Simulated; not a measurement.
# O4ZnSr, r2SCAN: a self-consistent calculation at fixed positions

Program: an electronic-structure code (development build), plane waves with its own PAW datasets. The system is an isolated atom, molecule or cluster in a periodic box.

## Input

Lengths are in Å, energies in eV and positions fractional. Keys for the starting density, mixing and convergence are left out.

```yaml
crystal:
  lattice:
    - [11.132578, 0.0, 0.0]
    - [0.0, 10.809726, 0.0]
    - [0.0, 0.0, 11.632532]
  atoms:
    - { symbol: O, position: [0.59816923, 0.53916723, 0.615356794] }
    - { symbol: O, position: [0.367012678, 0.540209535, 0.445147971] }
    - { symbol: Zn, position: [0.540040608, 0.529344108, 0.459904685] }
    - { symbol: O, position: [0.588929093, 0.377974178, 0.404438556] }
    - { symbol: Sr, position: [0.381081213, 0.555643927, 0.648761149] }
    - { symbol: O, position: [0.632987322, 0.622025822, 0.351238851] }
kpoints:
  mp_grid: { grid: [1, 1, 1], shift: [0.0, 0.0, 0.0] }
magnetization:
  spin_polarized: false
scf:
  occupations: { method: fermi_dirac }
  lower_state_search: "off"
hamiltonian:
  pseudopotentials: { kind: paw }
  xc: r2scan
basis:
  ecutwfc: 500
```

## Result

- Free energy: -9141.9438 eV per cell, -1523.6573 eV per atom (its zero depends on the PAW datasets)
- Energy extrapolated to zero smearing: -9141.6549 eV per cell
- Valence electrons: 46
- k-points at the start of the run: 1
- Spin: not polarised

Electrons near each atom are the smooth valence density's integral over a sphere (radii in Å: O 0.95, Zn 1.40, Sr 1.40). The spheres may overlap, only waves up to 11 Å⁻¹ are summed, and the values aren't ionic charges.

| Atom | Electrons |
|---|---|
| O 1 | 5.45 |
| O 2 | 5.47 |
| Zn 3 | 12.13 |
| O 4 | 5.32 |
| Sr 5 | 8.04 |
| O 6 | 5.29 |

Long-wave Fourier components of the smooth valence density, as its integral over the cell times exp(-iG·r), in electrons:

| h k l | d, Å | Re | Im |
|---|---|---|---|
| 0 0 1 | 11.633 | -35.4 | -2.42 |
| 1 0 0 | 11.133 | -35.7 | 3.89 |
| 0 1 0 | 10.810 | -39.9 | 8.03 |
| 1 0 1 | 8.043 | 34.3 | -0.93 |
| 1 0 -1 | 8.043 | 21.6 | -4.94 |
| 0 1 1 | 7.919 | 29.9 | -4.63 |
| 0 1 -1 | 7.919 | 32.2 | -5.75 |
| 1 1 0 | 7.755 | 31.9 | -7.51 |
| 1 -1 0 | 7.755 | 30.4 | 3.40 |
| 1 1 1 | 6.453 | -28.9 | 6.39 |
| 1 1 -1 | 6.453 | -22.4 | 4.14 |
| 1 -1 1 | 6.453 | -29.5 | -4.35 |
| 1 -1 -1 | 6.453 | -17.9 | 0.51 |
| 0 0 2 | 5.816 | 12.6 | 6.52 |

This state isn't known to be the ground state.
